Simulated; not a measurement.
# In3Tb, PBE: a self-consistent calculation at fixed positions

Program: an electronic-structure code (development build), plane waves with its own PAW datasets. The cell matches entry 2310952 of the Crystallography Open Database, at 1.023 times its volume per atom.

## Input

Lengths are in Å, energies in eV and positions fractional. Keys for the starting density, mixing and convergence are left out.

```yaml
crystal:
  lattice:
    - [4.624591, 0.0, 0.0]
    - [0.0, 4.624591, 0.0]
    - [0.0, 0.0, 4.624591]
  atoms:
    - { symbol: In, position: [0.0, 0.5, 0.5] }
    - { symbol: In, position: [0.5, 0.0, 0.5] }
    - { symbol: In, position: [0.5, 0.5, 0.0] }
    - { symbol: Tb, position: [0.0, 0.0, 0.0] }
kpoints:
  mp_grid: { grid: [4, 4, 4], shift: [0.5, 0.5, 0.5] }
magnetization:
  spin_polarized: false
scf:
  occupations: { method: gaussian, width: 0.2184 }
  lower_state_search: "off"
hamiltonian:
  pseudopotentials: { kind: paw }
  xc: pbe
basis:
  ecutwfc: 420
```

## Result

- Free energy: -26733.9297 eV per cell, -6683.4824 eV per atom (its zero depends on the PAW datasets)
- Energy extrapolated to zero smearing: -26733.5757 eV per cell
- Valence electrons: 58
- k-points at the start of the run: 4
- Spin: not polarised

Electrons near each atom are the smooth valence density's integral over a sphere (radii in Å: In 1.40, Tb 1.40). The spheres may overlap, only waves up to 11 Å⁻¹ are summed, and the values aren't ionic charges.

| Atom | Electrons |
|---|---|
| In 1 | 11.47 |
| In 2 | 11.47 |
| In 3 | 11.47 |
| Tb 4 | 16.91 |

Long-wave Fourier components of the smooth valence density, as its integral over the cell times exp(-iG·r), in electrons:

| h k l | d, Å | Re | Im |
|---|---|---|---|
| 0 0 1 | 4.625 | 4.95 | 0.00 |
| 0 1 0 | 4.625 | 4.95 | 0.00 |
| 1 0 0 | 4.625 | 4.95 | 0.00 |
| 0 1 1 | 3.270 | 4.21 | 0.00 |
| 0 1 -1 | 3.270 | 4.21 | 0.00 |
| 1 0 1 | 3.270 | 4.21 | 0.00 |
| 1 0 -1 | 3.270 | 4.21 | 0.00 |
| 1 1 0 | 3.270 | 4.21 | 0.00 |
| 1 -1 0 | 3.270 | 4.21 | 0.00 |
| 1 1 1 | 2.670 | 30.7 | 0.00 |
| 1 1 -1 | 2.670 | 30.7 | 0.00 |
| 1 -1 1 | 2.670 | 30.7 | 0.00 |
| 1 -1 -1 | 2.670 | 30.7 | 0.00 |
| 0 0 2 | 2.312 | 26.4 | 0.00 |

This state isn't known to be the ground state.
